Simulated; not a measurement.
# B8Mo2Th2, r2SCAN: a self-consistent calculation at fixed positions

Program: an electronic-structure code (development build), plane waves with its own PAW datasets. The cell is strained, with displaced atoms. It was generated, and needn't be a real material.

## Input

Lengths are in Å, energies in eV and positions fractional. Keys for the starting density, mixing and convergence are left out.

```yaml
crystal:
  lattice:
    - [3.708475, 4.928889, 0.124351]
    - [3.700966, -4.923073, 0.089781]
    - [-0.107939, -0.013498, -3.85274]
  atoms:
    - { symbol: B, position: [0.370731, 0.367252, 0.507602] }
    - { symbol: B, position: [0.61754, 0.616823, 0.501602] }
    - { symbol: Mo, position: [0.175328, 0.160279, 0.008348] }
    - { symbol: Mo, position: [0.832892, 0.82252, 0.996178] }
    - { symbol: B, position: [0.09725, 0.905928, 0.503645] }
    - { symbol: B, position: [0.8977, 0.092999, 0.484643] }
    - { symbol: B, position: [0.370908, 0.092116, 0.494317] }
    - { symbol: B, position: [0.629685, 0.928149, 0.507187] }
    - { symbol: B, position: [0.081264, 0.388567, 0.486771] }
    - { symbol: B, position: [0.920191, 0.609456, 0.48673] }
    - { symbol: Th, position: [0.312394, 0.679788, 0.994528] }
    - { symbol: Th, position: [0.684708, 0.290021, 0.975171] }
kpoints:
  mp_grid: { grid: [3, 3, 5], shift: [0.5, 0.5, 0.5] }
magnetization:
  spin_polarized: false
scf:
  occupations: { method: methfessel_paxton, width: 0.0193 }
  lower_state_search: "off"
hamiltonian:
  pseudopotentials: { kind: paw }
  xc: r2scan
basis:
  ecutwfc: 500
```

## Result

- Free energy: -37682.4174 eV per cell, -3140.2015 eV per atom (its zero depends on the PAW datasets)
- Energy extrapolated to zero smearing: -37682.4174 eV per cell
- Valence electrons: 76
- k-points at the start of the run: 23
- Spin: not polarised

Electrons near each atom are the smooth valence density's integral over a sphere (radii in Å: B 1.15, Mo 1.40, Th 1.40). The spheres may overlap, only waves up to 11 Å⁻¹ are summed, and the values aren't ionic charges.

| Atom | Electrons |
|---|---|
| B 1 | 3.30 |
| B 2 | 3.08 |
| Mo 3 | 12.99 |
| Mo 4 | 12.92 |
| B 5 | 3.18 |
| B 6 | 3.22 |
| B 7 | 3.22 |
| B 8 | 3.07 |
| B 9 | 3.05 |
| B 10 | 3.02 |
| Th 11 | 8.67 |
| Th 12 | 8.69 |

Long-wave Fourier components of the smooth valence density, as its integral over the cell times exp(-iG·r), in electrons:

| h k l | d, Å | Re | Im |
|---|---|---|---|
| 1 0 0 | 5.921 | 5.80 | -0.43 |
| 0 1 0 | 5.913 | 6.73 | -0.42 |
| 1 -1 0 | 4.926 | 14.2 | -0.90 |
| 0 0 1 | 3.848 | 15.7 | 0.53 |
| 1 1 0 | 3.700 | -2.46 | 1.21 |
| 1 0 -1 | 3.302 | 4.65 | 0.67 |
| 0 1 -1 | 3.288 | 4.57 | 0.87 |
| 0 1 1 | 3.166 | 4.25 | 0.20 |
| 1 0 1 | 3.156 | 2.64 | -1.03 |
| 1 -1 -1 | 3.043 | 7.47 | 0.02 |
| 1 -1 1 | 3.022 | 8.06 | -1.35 |
| 2 -1 0 | 3.003 | 9.95 | -1.47 |
| 1 -2 0 | 3.000 | 11.5 | -2.04 |
| 2 0 0 | 2.960 | -11.2 | 0.38 |

This state isn't known to be the ground state.
